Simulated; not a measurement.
# NiV2Se4, r2SCAN: a self-consistent calculation at fixed positions

Program: an electronic-structure code (development build), plane waves with its own PAW datasets. The cell is strained, with displaced atoms. It was generated, and needn't be a real material.

## Input

Lengths are in Å, energies in eV and positions fractional. Keys for the starting density, mixing and convergence are left out.

```yaml
crystal:
  lattice:
    - [0.016756, 3.300956, -0.005916]
    - [6.258957, -1.618938, 0.072801]
    - [2.623568, 0.022938, -5.290089]
  atoms:
    - { symbol: Ni, position: [0.025274, 0.013888, 0.986002] }
    - { symbol: V, position: [0.760331, 0.489009, 0.297498] }
    - { symbol: V, position: [0.240191, 0.471475, 0.726569] }
    - { symbol: Se, position: [0.645012, 0.283287, 0.009331] }
    - { symbol: Se, position: [0.394094, 0.739533, 0.98655] }
    - { symbol: Se, position: [0.137426, 0.239441, 0.536275] }
    - { symbol: Se, position: [0.936842, 0.794812, 0.4139] }
kpoints:
  mp_grid: { grid: [6, 3, 4], shift: [0.5, 0.0, 0.5] }
magnetization:
  spin_polarized: false
scf:
  occupations: { method: gaussian, width: 0.0191 }
  lower_state_search: "off"
hamiltonian:
  pseudopotentials: { kind: paw }
  xc: r2scan
basis:
  ecutwfc: 500
```

## Result

- Free energy: -33594.7957 eV per cell, -4799.2565 eV per atom (its zero depends on the PAW datasets)
- Energy extrapolated to zero smearing: -33594.7950 eV per cell
- Valence electrons: 108
- k-points at the start of the run: 36
- Spin: not polarised

Electrons near each atom are the smooth valence density's integral over a sphere (radii in Å: Ni 1.38, V 1.40, Se 1.40). The spheres may overlap, only waves up to 11 Å⁻¹ are summed, and the values aren't ionic charges.

| Atom | Electrons |
|---|---|
| Ni 1 | 18.11 |
| V 2 | 12.82 |
| V 3 | 12.81 |
| Se 4 | 15.53 |
| Se 5 | 15.35 |
| Se 6 | 15.61 |
| Se 7 | 15.30 |

Long-wave Fourier components of the smooth valence density, as its integral over the cell times exp(-iG·r), in electrons:

| h k l | d, Å | Re | Im |
|---|---|---|---|
| 0 1 0 | 5.646 | -4.87 | -4.44 |
| 0 0 1 | 5.319 | 13.5 | -1.84 |
| 0 1 1 | 5.144 | 22.2 | 0.93 |
| 0 1 -1 | 3.233 | 3.58 | 1.42 |
| 1 0 0 | 3.175 | 16.9 | -4.47 |
| 1 -1 0 | 3.162 | 16.2 | -2.31 |
| 0 2 1 | 3.116 | 9.62 | -0.82 |
| 0 1 2 | 2.950 | 10.1 | -1.44 |
| 1 0 1 | 2.891 | 3.96 | 0.21 |
| 1 -1 -1 | 2.871 | 9.16 | 0.25 |
| 0 2 0 | 2.823 | -10.8 | 8.76 |
| 0 0 2 | 2.659 | 32.6 | 9.33 |
| 1 -1 1 | 2.587 | -32.7 | 3.05 |
| 1 0 -1 | 2.587 | -34.7 | 5.03 |

This state isn't known to be the ground state.
